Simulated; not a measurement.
# LiBa2OsH6, revPBE: a self-consistent calculation at fixed positions

Program: an electronic-structure code (development build), plane waves with its own PAW datasets. The cell is a known structure type with other elements put in, then strained and with its atoms displaced. It was generated, and needn't be a real material.

## Input

Lengths are in Å, energies in eV and positions fractional. Keys for the starting density, mixing and convergence are left out.

```yaml
crystal:
  lattice:
    - [0.034681, 4.090234, 4.088535]
    - [4.144937, 0.040862, 4.082354]
    - [4.123167, 4.062283, 0.062632]
  atoms:
    - { symbol: Li, position: [0.511503, 0.504361, 0.486485] }
    - { symbol: Ba, position: [0.254294, 0.288076, 0.212807] }
    - { symbol: Ba, position: [0.735879, 0.715856, 0.785952] }
    - { symbol: Os, position: [0.996183, 0.982649, 0.007167] }
    - { symbol: H, position: [0.748896, 0.247023, 0.267787] }
    - { symbol: H, position: [0.227661, 0.743456, 0.200336] }
    - { symbol: H, position: [0.228456, 0.730031, 0.774453] }
    - { symbol: H, position: [0.853402, 0.192023, 0.717981] }
    - { symbol: H, position: [0.180468, 0.227811, 0.778955] }
    - { symbol: H, position: [0.771317, 0.75204, 0.229729] }
kpoints:
  mp_grid: { grid: [4, 4, 4], shift: [0.5, 0.5, 0.0] }
magnetization:
  spin_polarized: false
scf:
  occupations: { method: fermi_dirac }
  lower_state_search: "off"
hamiltonian:
  pseudopotentials: { kind: paw }
  xc: revpbe
basis:
  ecutwfc: 420
```

## Result

- Free energy: -23610.3936 eV per cell, -2361.0394 eV per atom (its zero depends on the PAW datasets)
- Energy extrapolated to zero smearing: -23610.3614 eV per cell
- Valence electrons: 45
- k-points at the start of the run: 32
- Spin: not polarised

Electrons near each atom are the smooth valence density's integral over a sphere (radii in Å: Li 1.40, Ba 1.40, Os 1.40, H 0.66). The spheres may overlap, only waves up to 11 Å⁻¹ are summed, and the values aren't ionic charges.

| Atom | Electrons |
|---|---|
| Li 1 | 2.63 |
| Ba 2 | 7.42 |
| Ba 3 | 7.40 |
| Os 4 | 14.92 |
| H 5 | 0.62 |
| H 6 | 0.71 |
| H 7 | 0.64 |
| H 8 | 0.67 |
| H 9 | 0.69 |
| H 10 | 0.67 |

Long-wave Fourier components of the smooth valence density, as its integral over the cell times exp(-iG·r), in electrons:

| h k l | d, Å | Re | Im |
|---|---|---|---|
| 1 1 1 | 4.759 | 11.8 | 1.34 |
| 1 0 0 | 4.706 | 11.0 | 0.37 |
| 0 1 0 | 4.695 | 7.86 | 1.52 |
| 0 0 1 | 4.662 | 13.5 | -0.77 |
| 0 1 1 | 4.116 | 4.62 | 1.90 |
| 1 0 1 | 4.055 | 5.21 | -0.50 |
| 1 1 0 | 4.053 | 5.30 | 0.97 |
| 1 2 1 | 2.908 | 15.2 | 1.81 |
| 1 1 2 | 2.893 | 15.6 | 0.50 |
| 2 1 1 | 2.892 | 15.9 | 0.88 |
| 1 -1 0 | 2.885 | 15.5 | 0.03 |
| 1 0 -1 | 2.869 | 14.9 | -0.68 |
| 0 1 -1 | 2.843 | 14.4 | 1.23 |
| 1 2 2 | 2.491 | 5.76 | 1.19 |

This state isn't known to be the ground state.
